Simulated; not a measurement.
# Ba3P3Na3, HSE06: a self-consistent calculation at fixed positions

Program: an electronic-structure code (development build), plane waves with its own PAW datasets. The cell matches entry 8104015 of the Crystallography Open Database, at 1.039 times its volume per atom.

## Input

Lengths are in Å, energies in eV and positions fractional. Keys for the starting density, mixing and convergence are left out.

```yaml
crystal:
  lattice:
    - [4.02063, 6.963934, 0.0]
    - [-4.02063, 6.963934, 0.0]
    - [0.0, 0.0, 4.735634]
  atoms:
    - { symbol: Ba, position: [0.58525, 0.41475, 0.5] }
    - { symbol: Ba, position: [0.41475, 0.0, 0.5] }
    - { symbol: Ba, position: [0.0, 0.58525, 0.5] }
    - { symbol: P, position: [0.33333, 0.33334, 0.0] }
    - { symbol: P, position: [0.66667, 0.66666, 0.0] }
    - { symbol: Na, position: [0.238, 0.762, 0.0] }
    - { symbol: Na, position: [0.762, 0.0, 0.0] }
    - { symbol: Na, position: [0.0, 0.238, 0.0] }
    - { symbol: P, position: [0.0, 0.0, 0.5] }
kpoints:
  mp_grid: { grid: [2, 2, 2], shift: [0, 0, 0] }
magnetization:
  spin_polarized: false
scf:
  occupations: { method: fermi_dirac }
hamiltonian:
  pseudopotentials: { kind: paw }
  xc: hse06
basis:
  ecutwfc: 420
```

## Result

The hybrid ran on the mesh above. Its free energy and density were then corrected to a 3×3×4 mesh, by adding the change that a PBE run showed between the two meshes.

- Free energy: -24599.0208 eV per cell, -2733.2245 eV per atom (its zero depends on the PAW datasets)
- Valence electrons: 72
- k-points at the start of the run: 4
- Spin: not polarised

Electrons near each atom are the smooth valence density's integral over a sphere (radii in Å: Ba 1.40, P 1.39, Na 1.40). The spheres may overlap, only waves up to 11 Å⁻¹ are summed, and the values aren't ionic charges.

| Atom | Electrons |
|---|---|
| Ba 1 | 7.35 |
| Ba 2 | 7.35 |
| Ba 3 | 7.35 |
| P 4 | 4.34 |
| P 5 | 4.34 |
| Na 6 | 8.29 |
| Na 7 | 8.29 |
| Na 8 | 8.29 |
| P 9 | 4.32 |

Long-wave Fourier components of the smooth valence density, as its integral over the cell times exp(-iG·r), in electrons:

| h k l | d, Å | Re | Im |
|---|---|---|---|
| 0 1 0 | 6.964 | 3.85 | 0.00 |
| 1 0 0 | 6.964 | 3.85 | 0.00 |
| 1 1 0 | 6.964 | 3.85 | 0.00 |
| 0 0 1 | 4.736 | 8.45 | 0.00 |
| 1 2 0 | 4.021 | -3.31 | 3.67 |
| 1 -1 0 | 4.021 | -3.31 | 3.67 |
| 2 1 0 | 4.021 | -3.31 | -3.67 |
| 0 1 1 | 3.916 | 6.10 | 0.00 |
| 0 1 -1 | 3.916 | 6.10 | 0.00 |
| 1 0 1 | 3.916 | 6.10 | 0.00 |
| 1 0 -1 | 3.916 | 6.10 | 0.00 |
| 1 1 1 | 3.916 | 6.10 | 0.00 |
| 1 1 -1 | 3.916 | 6.10 | 0.00 |
| 0 2 0 | 3.482 | 1.66 | 0.00 |

This state isn't known to be the ground state.
